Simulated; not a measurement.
# In5IrYb, a composed functional: a self-consistent calculation at fixed positions

Program: an electronic-structure code (development build), plane waves with its own PAW datasets. The cell matches entry 7222791 of the Crystallography Open Database, at 1.045 times its volume per atom.

## Input

Lengths are in Å, energies in eV and positions fractional. Keys for the starting density, mixing and convergence are left out.

```yaml
crystal:
  lattice:
    - [4.687382, 0.0, 0.0]
    - [0.0, 4.687382, 0.0]
    - [0.0, 0.0, 7.510709]
  atoms:
    - { symbol: In, position: [0.5, 0.5, 0.0] }
    - { symbol: Ir, position: [0.0, 0.0, 0.5] }
    - { symbol: In, position: [0.5, 0.0, 0.29974] }
    - { symbol: In, position: [0.0, 0.5, 0.29974] }
    - { symbol: In, position: [0.5, 0.0, 0.70026] }
    - { symbol: In, position: [0.0, 0.5, 0.70026] }
    - { symbol: Yb, position: [0.0, 0.0, 0.0] }
kpoints:
  mp_grid: { grid: [4, 4, 3], shift: [0.0, 0.0, 0.5] }
magnetization:
  spin_polarized: false
scf:
  occupations: { method: fermi_dirac }
  lower_state_search: "off"
hamiltonian:
  pseudopotentials: { kind: paw }
  xc: { exchange: { rpbe: 0.2, rpw86: 0.8 }, correlation: pbe }
basis:
  ecutwfc: 420
```

## Result

- Free energy: -54044.6851 eV per cell, -7720.6693 eV per atom (its zero depends on the PAW datasets)
- Energy extrapolated to zero smearing: -54044.6081 eV per cell
- Valence electrons: 106
- k-points at the start of the run: 12
- Spin: not polarised

Electrons near each atom are the smooth valence density's integral over a sphere (radii in Å: In 1.40, Ir 1.40, Yb 1.40). The spheres may overlap, only waves up to 11 Å⁻¹ are summed, and the values aren't ionic charges.

| Atom | Electrons |
|---|---|
| In 1 | 11.49 |
| Ir 2 | 15.96 |
| In 3 | 11.53 |
| In 4 | 11.53 |
| In 5 | 11.53 |
| In 6 | 11.53 |
| Yb 7 | 22.06 |

Long-wave Fourier components of the smooth valence density, as the integral over the cell of the density times exp(-iG·r), in electrons:

| h k l | d, Å | Re | Im |
|---|---|---|---|
| 0 0 1 | 7.511 | 4.01 | 0.00 |
| 0 1 0 | 4.687 | 23.5 | 0.00 |
| 1 0 0 | 4.687 | 23.5 | 0.00 |
| 0 1 1 | 3.977 | -2.95 | 0.00 |
| 0 1 -1 | 3.977 | -2.95 | 0.00 |
| 1 0 1 | 3.977 | -2.95 | 0.00 |
| 1 0 -1 | 3.977 | -2.95 | 0.00 |
| 0 0 2 | 3.755 | 10.4 | 0.00 |
| 1 1 0 | 3.314 | 3.58 | 0.00 |
| 1 -1 0 | 3.314 | 3.58 | 0.00 |
| 1 1 1 | 3.032 | 23.4 | 0.00 |
| 1 1 -1 | 3.032 | 23.4 | 0.00 |
| 1 -1 1 | 3.032 | 23.4 | 0.00 |
| 1 -1 -1 | 3.032 | 23.4 | 0.00 |

This state isn't known to be the ground state.
